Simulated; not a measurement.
# TbIn2Si2, PBE: a self-consistent calculation at fixed positions

Program: an electronic-structure code (development build), plane waves with its own PAW datasets. The cell is a known structure type with other elements put in, then strained and with its atoms displaced. It was generated, and needn't be a real material.

## Input

Lengths are in Å, energies in eV and positions fractional. Keys for the starting density, mixing and convergence are left out.

```yaml
crystal:
  lattice:
    - [4.4163, -0.006393, -0.017291]
    - [-2.213686, 3.832148, 0.008983]
    - [-0.027177, 0.000612, 6.974068]
  atoms:
    - { symbol: Tb, position: [0.003785, 0.00901, 0.997898] }
    - { symbol: In, position: [0.33853, 0.680334, 0.657334] }
    - { symbol: In, position: [0.685052, 0.34547, 0.355785] }
    - { symbol: Si, position: [0.344174, 0.66331, 0.261659] }
    - { symbol: Si, position: [0.686868, 0.339851, 0.747486] }
kpoints:
  mp_grid: { grid: [5, 5, 3], shift: [0.0, 0.5, 0.0] }
magnetization:
  spin_polarized: false
scf:
  occupations: { method: fermi_dirac }
  lower_state_search: "off"
hamiltonian:
  pseudopotentials: { kind: paw }
  xc: pbe
basis:
  ecutwfc: 420
```

## Result

- Free energy: -22406.8690 eV per cell, -4481.3738 eV per atom (its zero depends on the PAW datasets)
- Energy extrapolated to zero smearing: -22406.4260 eV per cell
- Valence electrons: 53
- k-points at the start of the run: 38
- Spin: not polarised

Electrons near each atom are the smooth valence density's integral over a sphere (radii in Å: Tb 1.40, In 1.40, Si 1.40). The spheres may overlap, only waves up to 11 Å⁻¹ are summed, and the values aren't ionic charges.

| Atom | Electrons |
|---|---|
| Tb 1 | 16.84 |
| In 2 | 11.59 |
| In 3 | 11.59 |
| Si 4 | 3.35 |
| Si 5 | 3.38 |

Long-wave Fourier components of the smooth valence density, as its integral over the cell times exp(-iG·r), in electrons:

| h k l | d, Å | Re | Im |
|---|---|---|---|
| 0 0 1 | 6.974 | 3.25 | 0.78 |
| 1 -1 0 | 3.830 | 1.97 | 0.56 |
| 0 1 0 | 3.829 | 2.64 | -0.04 |
| 1 0 0 | 3.821 | 3.46 | 0.48 |
| 0 0 2 | 3.487 | 4.39 | 0.98 |
| 1 -1 -1 | 3.367 | 26.6 | 1.20 |
| 1 0 -1 | 3.360 | 7.81 | -0.41 |
| 0 1 1 | 3.357 | 8.31 | 0.20 |
| 0 1 -1 | 3.356 | 26.6 | -1.58 |
| 1 -1 1 | 3.348 | 9.02 | 0.49 |
| 1 0 1 | 3.341 | 26.3 | -1.68 |
| 1 -1 -2 | 2.587 | 2.88 | -0.70 |
| 1 0 -2 | 2.584 | 23.7 | -0.45 |
| 0 1 2 | 2.578 | 23.5 | -2.42 |

This state isn't known to be the ground state.
